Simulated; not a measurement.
# P2Ti2Gd2, a composed functional: a self-consistent calculation at fixed positions

Program: an electronic-structure code (development build), plane waves with its own PAW datasets. The cell is a known structure type with other elements put in, at an estimated volume. It was generated, and needn't be a real material.

## Input

Lengths are in Å, energies in eV and positions fractional. Keys for the starting density, mixing and convergence are left out.

```yaml
crystal:
  lattice:
    - [0.0, 4.052856, 0.0]
    - [4.052856, 0.0, 0.0]
    - [2.026428, 2.026428, -7.703917]
  atoms:
    - { symbol: P, position: [0.1268, 0.1268, 0.7464] }
    - { symbol: P, position: [0.8732, 0.8732, 0.2536] }
    - { symbol: Ti, position: [0.5, 0.0, 0.0] }
    - { symbol: Ti, position: [0.0, 0.5, 0.0] }
    - { symbol: Gd, position: [0.3251, 0.3251, 0.3498] }
    - { symbol: Gd, position: [0.6749, 0.6749, 0.6502] }
kpoints:
  mp_grid: { grid: [5, 5, 3], shift: [0.5, 0.5, 0.5] }
magnetization:
  spin_polarized: false
scf:
  occupations: { method: fermi_dirac, width: 0.0752 }
  lower_state_search: "off"
hamiltonian:
  pseudopotentials: { kind: paw }
  xc:
    exchange: { pbe: { weight: 1.0, kappa: 0.969, mu: 0.138 } }
    correlation: pbe
basis:
  ecutwfc: 420
```

## Result

- Free energy: -24895.2497 eV per cell, -4149.2083 eV per atom (its zero depends on the PAW datasets)
- Energy extrapolated to zero smearing: -24894.6531 eV per cell
- Valence electrons: 70
- k-points at the start of the run: 24
- Spin: not polarised

Electrons near each atom are the smooth valence density's integral over a sphere (radii in Å: P 1.39, Ti 1.40, Gd 1.40). The spheres may overlap, only waves up to 11 Å⁻¹ are summed, and the values aren't ionic charges.

| Atom | Electrons |
|---|---|
| P 1 | 4.52 |
| P 2 | 4.52 |
| Ti 3 | 10.78 |
| Ti 4 | 10.78 |
| Gd 5 | 15.87 |
| Gd 6 | 15.87 |

Long-wave Fourier components of the smooth valence density, as its integral over the cell times exp(-iG·r), in electrons:

| h k l | d, Å | Re | Im |
|---|---|---|---|
| 0 0 1 | 7.704 | 2.66 | 0.00 |
| 0 1 0 | 3.920 | -7.80 | 0.00 |
| 0 1 1 | 3.920 | -7.80 | 0.00 |
| 1 0 0 | 3.920 | -7.80 | 0.00 |
| 1 0 1 | 3.920 | -7.80 | 0.00 |
| 0 0 2 | 3.852 | 3.89 | 0.00 |
| 0 1 2 | 3.182 | 18.8 | 0.00 |
| 0 1 -1 | 3.182 | 18.8 | 0.00 |
| 1 0 2 | 3.182 | 18.8 | 0.00 |
| 1 0 -1 | 3.182 | 18.8 | 0.00 |
| 1 1 1 | 2.866 | 9.50 | 0.00 |
| 1 -1 0 | 2.866 | 9.50 | 0.00 |
| 1 1 0 | 2.686 | -24.3 | 0.00 |
| 1 1 2 | 2.686 | -24.3 | 0.00 |

This state isn't known to be the ground state.
